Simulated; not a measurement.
# Sb5O10, a composed functional: a self-consistent calculation at fixed positions

Program: an electronic-structure code (development build), plane waves with its own PAW datasets. The cell is a slab in vacuum. It was generated, and needn't be a real material.

## Input

Lengths are in Å, energies in eV and positions fractional. Keys for the starting density, mixing and convergence are left out.

```yaml
crystal:
  lattice:
    - [9.291114, 0.0, 0.0]
    - [-0.928062, -3.989972, 0.0]
    - [0.0, 0.0, 19.657048]
  atoms:
    - { symbol: Sb, position: [0.672559, 0.270711, 0.059635] }
    - { symbol: Sb, position: [0.301008, 0.577535, 0.12722] }
    - { symbol: Sb, position: [0.93951, 0.894409, 0.198926] }
    - { symbol: Sb, position: [0.567032, 0.190198, 0.262439] }
    - { symbol: Sb, position: [0.19033, 0.495711, 0.336334] }
    - { symbol: O, position: [0.199185, 0.53816, 0.008352] }
    - { symbol: O, position: [0.836753, 0.83416, 0.077987] }
    - { symbol: O, position: [0.461323, 0.161331, 0.149019] }
    - { symbol: O, position: [0.081393, 0.464653, 0.215035] }
    - { symbol: O, position: [0.720918, 0.789811, 0.282481] }
    - { symbol: O, position: [0.515053, 0.688112, 0.043872] }
    - { symbol: O, position: [0.153022, 0.016446, 0.108961] }
    - { symbol: O, position: [0.778861, 0.29053, 0.180015] }
    - { symbol: O, position: [0.406556, 0.619179, 0.249783] }
    - { symbol: O, position: [0.040408, 0.938177, 0.31996] }
kpoints:
  mp_grid: { grid: [2, 5, 1], shift: [0.5, 0.0, 0.0] }
magnetization:
  spin_polarized: false
scf:
  occupations: { method: gaussian, width: 0.1085 }
  lower_state_search: "off"
hamiltonian:
  pseudopotentials: { kind: paw }
  xc: { exchange: slater, correlation: lda }
basis:
  ecutwfc: 420
```

## Result

- Free energy: -37204.1325 eV per cell, -2480.2755 eV per atom (its zero depends on the PAW datasets)
- Energy extrapolated to zero smearing: -37204.0634 eV per cell
- Valence electrons: 135
- k-points at the start of the run: 5
- Spin: not polarised

Electrons near each atom are the smooth valence density's integral over a sphere (radii in Å: Sb 1.40, O 0.95). The spheres may overlap, only waves up to 11 Å⁻¹ are summed, and the values aren't ionic charges.

| Atom | Electrons |
|---|---|
| Sb 1 | 12.53 |
| Sb 2 | 12.51 |
| Sb 3 | 12.53 |
| Sb 4 | 12.61 |
| Sb 5 | 12.61 |
| O 6 | 5.13 |
| O 7 | 5.31 |
| O 8 | 5.40 |
| O 9 | 5.40 |
| O 10 | 5.35 |
| O 11 | 5.33 |
| O 12 | 5.30 |
| O 13 | 5.39 |
| O 14 | 5.39 |
| O 15 | 5.35 |

Long-wave Fourier components of the smooth valence density, as its integral over the cell times exp(-iG·r), in electrons:

| h k l | d, Å | Re | Im |
|---|---|---|---|
| 0 0 1 | 19.657 | 45.3 | -98.9 |
| 0 0 2 | 9.829 | -32.3 | -37.4 |
| 1 0 0 | 9.050 | -2.80 | -5.16 |
| 1 0 1 | 8.220 | -12.6 | 4.64 |
| 1 0 -1 | 8.220 | -5.34 | 6.86 |
| 1 0 2 | 6.657 | 1.59 | 7.11 |
| 1 0 -2 | 6.657 | -14.5 | -6.47 |
| 0 0 3 | 6.552 | 3.32 | -0.94 |
| 1 0 3 | 5.307 | -10.6 | -0.71 |
| 1 0 -3 | 5.307 | 2.05 | -6.32 |
| 0 0 4 | 4.914 | 3.89 | -22.9 |
| 2 0 0 | 4.525 | -6.95 | -15.0 |
| 2 0 1 | 4.410 | -15.7 | 0.53 |
| 2 0 -1 | 4.410 | -0.68 | 3.63 |

This state isn't known to be the ground state.
